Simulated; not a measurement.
# Cu2Be4S8, a composed functional: a self-consistent calculation at fixed positions

Program: an electronic-structure code (development build), plane waves with its own PAW datasets. The cell is a known structure type with other elements put in, at an estimated volume. It was generated, and needn't be a real material.

## Input

Lengths are in Å, energies in eV and positions fractional. Keys for the starting density, mixing and convergence are left out.

```yaml
crystal:
  lattice:
    - [0.0, 4.740325, 4.740325]
    - [4.740325, 0.0, 4.740325]
    - [4.740325, 4.740325, 0.0]
  atoms:
    - { symbol: Cu, position: [0.0, 0.0, 0.0] }
    - { symbol: Cu, position: [0.25, 0.25, 0.25] }
    - { symbol: Be, position: [0.625, 0.625, 0.625] }
    - { symbol: Be, position: [0.125, 0.625, 0.625] }
    - { symbol: Be, position: [0.625, 0.625, 0.125] }
    - { symbol: Be, position: [0.625, 0.125, 0.625] }
    - { symbol: S, position: [0.3841, 0.3841, 0.3841] }
    - { symbol: S, position: [0.4023, 0.8659, 0.8659] }
    - { symbol: S, position: [0.3841, 0.3841, 0.8477] }
    - { symbol: S, position: [0.8659, 0.4023, 0.8659] }
    - { symbol: S, position: [0.8477, 0.3841, 0.3841] }
    - { symbol: S, position: [0.8659, 0.8659, 0.8659] }
    - { symbol: S, position: [0.3841, 0.8477, 0.3841] }
    - { symbol: S, position: [0.8659, 0.8659, 0.4023] }
kpoints:
  mp_grid: { grid: [4, 4, 4], shift: [0.0, 0.0, 0.0] }
magnetization:
  spin_polarized: false
scf:
  occupations: { method: fermi_dirac }
  lower_state_search: "off"
hamiltonian:
  pseudopotentials: { kind: paw }
  xc:
    exchange: { pbe: { weight: 1.0, kappa: 0.827, mu: 0.2369 } }
    correlation: pbesol
total_charge: 1
basis:
  ecutwfc: 420
```

## Result

- Free energy: -20927.5845 eV per cell, -1494.8275 eV per atom (its zero depends on the PAW datasets)
- Energy extrapolated to zero smearing: -20927.4324 eV per cell
- Valence electrons: 93
- k-points at the start of the run: 8
- Spin: not polarised

Electrons near each atom are the smooth valence density's integral over a sphere (radii in Å: Cu 1.40, Be 1.31, S 1.32). The spheres may overlap, only waves up to 11 Å⁻¹ are summed, and the values aren't ionic charges.

| Atom | Electrons |
|---|---|
| Cu 1 | 18.97 |
| Cu 2 | 18.97 |
| Be 3 | 2.00 |
| Be 4 | 2.00 |
| Be 5 | 2.00 |
| Be 6 | 2.00 |
| S 7 | 5.28 |
| S 8 | 5.28 |
| S 9 | 5.28 |
| S 10 | 5.28 |
| S 11 | 5.28 |
| S 12 | 5.28 |
| S 13 | 5.28 |
| S 14 | 5.28 |

Long-wave Fourier components of the smooth valence density, as its integral over the cell times exp(-iG·r), in electrons:

| h k l | d, Å | Re | Im |
|---|---|---|---|
| 0 0 1 | 5.474 | 13.2 | -13.2 |
| 0 1 0 | 5.474 | 13.2 | -13.2 |
| 1 0 0 | 5.474 | 13.2 | -13.2 |
| 1 1 1 | 5.474 | 13.2 | 13.2 |
| 0 1 -1 | 3.352 | 30.5 | 0.00 |
| 1 0 -1 | 3.352 | 30.5 | 0.00 |
| 1 1 2 | 3.352 | 30.5 | 0.00 |
| 1 2 1 | 3.352 | 30.5 | 0.00 |
| 1 -1 0 | 3.352 | 30.5 | 0.00 |
| 2 1 1 | 3.352 | 30.5 | 0.00 |
| 0 1 2 | 2.858 | 14.4 | 14.4 |
| 0 2 1 | 2.858 | 14.4 | 14.4 |
| 1 0 2 | 2.858 | 14.4 | 14.4 |
| 1 1 -1 | 2.858 | 14.4 | -14.4 |

This state isn't known to be the ground state.
